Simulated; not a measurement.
# LiCoO2, ωPBEh: a self-consistent calculation at fixed positions

Program: an electronic-structure code (development build), plane waves with its own PAW datasets. The cell is strained, with displaced atoms. It was generated, and needn't be a real material.

## Input

Lengths are in Å, energies in eV and positions fractional. Keys for the starting density, mixing and convergence are left out.

```yaml
crystal:
  lattice:
    - [1.377186, 2.469618, -0.029407]
    - [-1.40642, 2.486496, -0.015966]
    - [-0.012616, -1.695617, 4.811919]
  atoms:
    - { symbol: Li, position: [0.49719, 0.515223, 0.509202] }
    - { symbol: Co, position: [0.960712, 0.014741, 0.973079] }
    - { symbol: O, position: [0.220956, 0.309377, 0.790788] }
    - { symbol: O, position: [0.68934, 0.782245, 0.204129] }
kpoints:
  mp_grid: { grid: [5, 5, 2], shift: [0, 0, 0] }
magnetization:
  spin_polarized: false
scf:
  occupations: { method: fermi_dirac, width: 0.1046 }
hamiltonian:
  pseudopotentials: { kind: paw }
  xc: wpbeh
basis:
  ecutwfc: 420
```

## Result

The hybrid ran on the mesh above. Its free energy and density were then corrected to a 7×7×4 mesh, by adding the change that a PBE run showed between the two meshes.

- Free energy: -6466.0727 eV per cell, -1616.5182 eV per atom (its zero depends on the PAW datasets)
- Valence electrons: 32
- k-points at the start of the run: 26
- Spin: not polarised

Electrons near each atom are the smooth valence density's integral over a sphere (radii in Å: Li 1.40, Co 1.39, O 0.95). The spheres may overlap, only waves up to 11 Å⁻¹ are summed, and the values aren't ionic charges.

| Atom | Electrons |
|---|---|
| Li 1 | 3.24 |
| Co 2 | 18.07 |
| O 3 | 5.87 |
| O 4 | 5.73 |

Long-wave Fourier components of the smooth valence density, as its integral over the cell times exp(-iG·r), in electrons:

| h k l | d, Å | Re | Im |
|---|---|---|---|
| 0 0 1 | 4.796 | 15.1 | 2.62 |
| 1 1 -1 | 2.449 | 8.78 | -0.10 |
| 0 1 0 | 2.405 | 8.67 | -0.72 |
| 0 0 2 | 2.398 | 5.49 | 3.24 |
| 1 0 0 | 2.374 | 8.22 | 2.42 |
| 1 1 0 | 2.329 | 5.04 | 1.58 |
| 0 1 -1 | 2.311 | 5.14 | -0.68 |
| 1 0 -1 | 2.301 | 5.37 | -0.95 |
| 1 1 -2 | 2.058 | 17.0 | -1.97 |
| 0 1 1 | 2.018 | 16.6 | -1.03 |
| 1 0 1 | 1.989 | 15.5 | 5.43 |
| 1 0 -2 | 1.865 | 5.26 | -1.58 |
| 0 1 -2 | 1.861 | 4.46 | -3.01 |
| 1 1 1 | 1.861 | 4.70 | 3.01 |

This state isn't known to be the ground state.
